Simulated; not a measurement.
# Cl8Th2, r2SCAN: a self-consistent calculation at fixed positions

Program: an electronic-structure code (development build), plane waves with its own PAW datasets. The cell is a known structure type with other elements put in, then strained and with its atoms displaced. It was generated, and needn't be a real material.

## Input

Lengths are in Å, energies in eV and positions fractional. Keys for the starting density, mixing and convergence are left out.

```yaml
crystal:
  lattice:
    - [0.042856, 6.955239, -0.016755]
    - [4.972363, 0.029843, -0.047949]
    - [2.582451, 3.510752, -7.716474]
  atoms:
    - { symbol: Cl, position: [0.159401, 0.950411, 0.199864] }
    - { symbol: Cl, position: [0.884418, 0.109423, 0.762471] }
    - { symbol: Cl, position: [0.335107, 0.281711, 0.420807] }
    - { symbol: Cl, position: [0.87771, 0.354979, 0.366912] }
    - { symbol: Cl, position: [0.710446, 0.714279, 0.65196] }
    - { symbol: Cl, position: [0.196087, 0.682504, 0.602377] }
    - { symbol: Th, position: [0.325334, 0.179021, 0.782688] }
    - { symbol: Th, position: [0.659785, 0.898047, 0.192088] }
    - { symbol: Cl, position: [0.47856, 0.418058, 0.009951] }
    - { symbol: Cl, position: [0.995257, 0.468223, 0.002899] }
kpoints:
  mp_grid: { grid: [3, 4, 3], shift: [0.5, 0.5, 0.0] }
magnetization:
  spin_polarized: false
scf:
  occupations: { method: fermi_dirac, width: 0.0249 }
  lower_state_search: "off"
hamiltonian:
  pseudopotentials: { kind: paw }
  xc: r2scan
basis:
  ecutwfc: 500
```

## Result

- Free energy: -35171.6173 eV per cell, -3517.1617 eV per atom (its zero depends on the PAW datasets)
- Energy extrapolated to zero smearing: -35171.6173 eV per cell
- Valence electrons: 80
- k-points at the start of the run: 18
- Spin: not polarised

Electrons near each atom are the smooth valence density's integral over a sphere (radii in Å: Cl 1.28, Th 1.40). The spheres may overlap, only waves up to 11 Å⁻¹ are summed, and the values aren't ionic charges.

| Atom | Electrons |
|---|---|
| Cl 1 | 6.15 |
| Cl 2 | 6.14 |
| Cl 3 | 6.16 |
| Cl 4 | 6.12 |
| Cl 5 | 6.12 |
| Cl 6 | 6.18 |
| Th 7 | 8.16 |
| Th 8 | 8.11 |
| Cl 9 | 6.20 |
| Cl 10 | 6.21 |

Long-wave Fourier components of the smooth valence density, as its integral over the cell times exp(-iG·r), in electrons:

| h k l | d, Å | Re | Im |
|---|---|---|---|
| 0 0 1 | 7.683 | 1.71 | 1.49 |
| 1 0 1 | 6.347 | 2.53 | 2.31 |
| 1 0 0 | 6.325 | 1.28 | -2.89 |
| 0 1 1 | 4.757 | 1.95 | -4.82 |
| 0 1 0 | 4.703 | -0.25 | -7.05 |
| 1 0 2 | 4.133 | 0.55 | -3.09 |
| 1 0 -1 | 4.115 | -3.14 | 1.24 |
| 1 1 1 | 4.068 | -3.33 | 1.00 |
| 1 -1 0 | 4.021 | 5.46 | -0.11 |
| 0 0 2 | 3.841 | -6.42 | -4.49 |
| 1 1 2 | 3.623 | 3.33 | 3.79 |
| 0 1 2 | 3.602 | -0.28 | -5.70 |
| 1 -1 -1 | 3.582 | 1.72 | -4.88 |
| 1 1 0 | 3.568 | -6.16 | 0.58 |

This state isn't known to be the ground state.
